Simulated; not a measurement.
# Ru2O5Sb3Br2, a composed functional: a self-consistent calculation at fixed positions

Program: an electronic-structure code (development build), plane waves with its own PAW datasets. The cell is a known structure type with other elements put in, at an estimated volume. It was generated, and needn't be a real material.

## Input

Lengths are in Å, energies in eV and positions fractional. Keys for the starting density, mixing and convergence are left out.

```yaml
crystal:
  lattice:
    - [0.0, 3.916953, 0.0]
    - [3.916953, 0.0, 0.0]
    - [1.958476, 1.958476, -12.5862]
  atoms:
    - { symbol: Ru, position: [0.42647, 0.42647, 0.14706] }
    - { symbol: Ru, position: [0.57353, 0.57353, 0.85294] }
    - { symbol: O, position: [0.08382, 0.58382, 0.83236] }
    - { symbol: O, position: [0.58382, 0.08382, 0.83236] }
    - { symbol: O, position: [0.91618, 0.41618, 0.16764] }
    - { symbol: O, position: [0.41618, 0.91618, 0.16764] }
    - { symbol: Sb, position: [0.14647, 0.14647, 0.70706] }
    - { symbol: Sb, position: [0.85353, 0.85353, 0.29294] }
    - { symbol: Br, position: [0.29987, 0.29987, 0.40026] }
    - { symbol: Br, position: [0.70013, 0.70013, 0.59974] }
    - { symbol: Sb, position: [0.0, 0.0, 0.0] }
    - { symbol: O, position: [0.5, 0.5, 0.0] }
kpoints:
  mp_grid: { grid: [5, 5, 2], shift: [0.0, 0.0, 0.5] }
magnetization:
  spin_polarized: false
scf:
  occupations: { method: gaussian, width: 0.0337 }
  lower_state_search: "off"
hamiltonian:
  pseudopotentials: { kind: paw }
  xc: { exchange: { rpbe: 0.12, b88: 0.88 }, correlation: pbe }
basis:
  ecutwfc: 420
```

## Result

- Free energy: -39721.3608 eV per cell, -3310.1134 eV per atom (its zero depends on the PAW datasets)
- Energy extrapolated to zero smearing: -39721.3569 eV per cell
- Valence electrons: 121
- k-points at the start of the run: 15
- Spin: not polarised

Electrons near each atom are the smooth valence density's integral over a sphere (radii in Å: Ru 1.40, O 0.95, Sb 1.40, Br 1.40). The spheres may overlap, only waves up to 11 Å⁻¹ are summed, and the values aren't ionic charges.

| Atom | Electrons |
|---|---|
| Ru 1 | 15.94 |
| Ru 2 | 15.94 |
| O 3 | 5.68 |
| O 4 | 5.68 |
| O 5 | 5.68 |
| O 6 | 5.68 |
| Sb 7 | 12.78 |
| Sb 8 | 12.78 |
| Br 9 | 6.05 |
| Br 10 | 6.05 |
| Sb 11 | 12.74 |
| O 12 | 5.76 |

Long-wave Fourier components of the smooth valence density, as its integral over the cell times exp(-iG·r), in electrons:

| h k l | d, Å | Re | Im |
|---|---|---|---|
| 0 0 1 | 12.586 | 32.2 | 0.00 |
| 0 0 2 | 6.293 | -19.1 | 0.00 |
| 0 0 3 | 4.195 | -8.53 | 0.00 |
| 0 1 0 | 3.870 | -5.00 | 0.00 |
| 1 0 0 | 3.870 | -5.00 | 0.00 |
| 0 1 1 | 3.870 | -5.00 | 0.00 |
| 1 0 1 | 3.870 | -5.00 | 0.00 |
| 0 1 2 | 3.549 | -11.4 | 0.00 |
| 0 1 -1 | 3.549 | -11.4 | 0.00 |
| 1 0 2 | 3.549 | -11.4 | 0.00 |
| 1 0 -1 | 3.549 | -11.4 | 0.00 |
| 0 0 4 | 3.147 | -8.54 | 0.00 |
| 0 1 3 | 3.091 | 9.72 | 0.00 |
| 0 1 -2 | 3.091 | 9.72 | 0.00 |

This state isn't known to be the ground state.
